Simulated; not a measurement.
# Mn2Br6Cs2, PBE: a self-consistent calculation at fixed positions

Program: an electronic-structure code (development build), plane waves with its own PAW datasets. The cell is strained, with displaced atoms. It was generated, and needn't be a real material.

## Input

Lengths are in Å, energies in eV and positions fractional. Keys for the starting density, mixing and convergence are left out.

```yaml
crystal:
  lattice:
    - [3.872798, 6.717104, -0.01556]
    - [-3.871867, 6.716566, 0.007999]
    - [-0.02016, -0.003735, 6.622886]
  atoms:
    - { symbol: Mn, position: [0.009325, 0.994747, 0.992879] }
    - { symbol: Mn, position: [0.009549, 0.001147, 0.49255] }
    - { symbol: Br, position: [0.150956, 0.149242, 0.245852] }
    - { symbol: Br, position: [0.852122, 0.293216, 0.733756] }
    - { symbol: Br, position: [0.706048, 0.131139, 0.251173] }
    - { symbol: Br, position: [0.843323, 0.839592, 0.741308] }
    - { symbol: Br, position: [0.148793, 0.693257, 0.270546] }
    - { symbol: Br, position: [0.292367, 0.852035, 0.762704] }
    - { symbol: Cs, position: [0.330274, 0.337997, 0.739369] }
    - { symbol: Cs, position: [0.659186, 0.668589, 0.263738] }
kpoints:
  mp_grid: { grid: [3, 3, 3], shift: [0.5, 0.0, 0.5] }
magnetization:
  spin_polarized: false
scf:
  occupations: { method: fermi_dirac }
  lower_state_search: "off"
hamiltonian:
  pseudopotentials: { kind: paw }
  xc: pbe
basis:
  ecutwfc: 420
```

## Result

- Free energy: -35846.1227 eV per cell, -3584.6123 eV per atom (its zero depends on the PAW datasets)
- Energy extrapolated to zero smearing: -35845.9258 eV per cell
- Valence electrons: 90
- k-points at the start of the run: 14
- Spin: not polarised

Electrons near each atom are the smooth valence density's integral over a sphere (radii in Å: Mn 1.40, Br 1.40, Cs 1.40). The spheres may overlap, only waves up to 11 Å⁻¹ are summed, and the values aren't ionic charges.

| Atom | Electrons |
|---|---|
| Mn 1 | 14.17 |
| Mn 2 | 14.24 |
| Br 3 | 6.09 |
| Br 4 | 6.09 |
| Br 5 | 6.08 |
| Br 6 | 6.06 |
| Br 7 | 6.08 |
| Br 8 | 6.12 |
| Cs 9 | 6.68 |
| Cs 10 | 6.67 |

Long-wave Fourier components of the smooth valence density, as the integral over the cell of the density times exp(-iG·r), in electrons:

| h k l | d, Å | Re | Im |
|---|---|---|---|
| 1 1 0 | 6.717 | 30.1 | -0.87 |
| 1 0 0 | 6.710 | 31.0 | -1.74 |
| 0 1 0 | 6.709 | 31.0 | 1.00 |
| 0 0 1 | 6.623 | -2.16 | -0.02 |
| 1 0 -1 | 4.727 | -3.32 | -0.94 |
| 0 1 1 | 4.724 | 3.94 | -0.21 |
| 1 1 -1 | 4.719 | 2.81 | -0.34 |
| 1 1 1 | 4.713 | -2.69 | -0.12 |
| 0 1 -1 | 4.702 | -2.07 | 0.84 |
| 1 0 1 | 4.700 | 2.46 | -0.45 |
| 2 1 0 | 3.877 | 24.6 | -2.90 |
| 1 2 0 | 3.876 | 24.6 | -1.37 |
| 1 -1 0 | 3.872 | 25.2 | -0.65 |
| 2 2 0 | 3.358 | 8.24 | -3.18 |

This state isn't known to be the ground state. Spin polarisation was switched off, and a magnetic state may lie much lower.
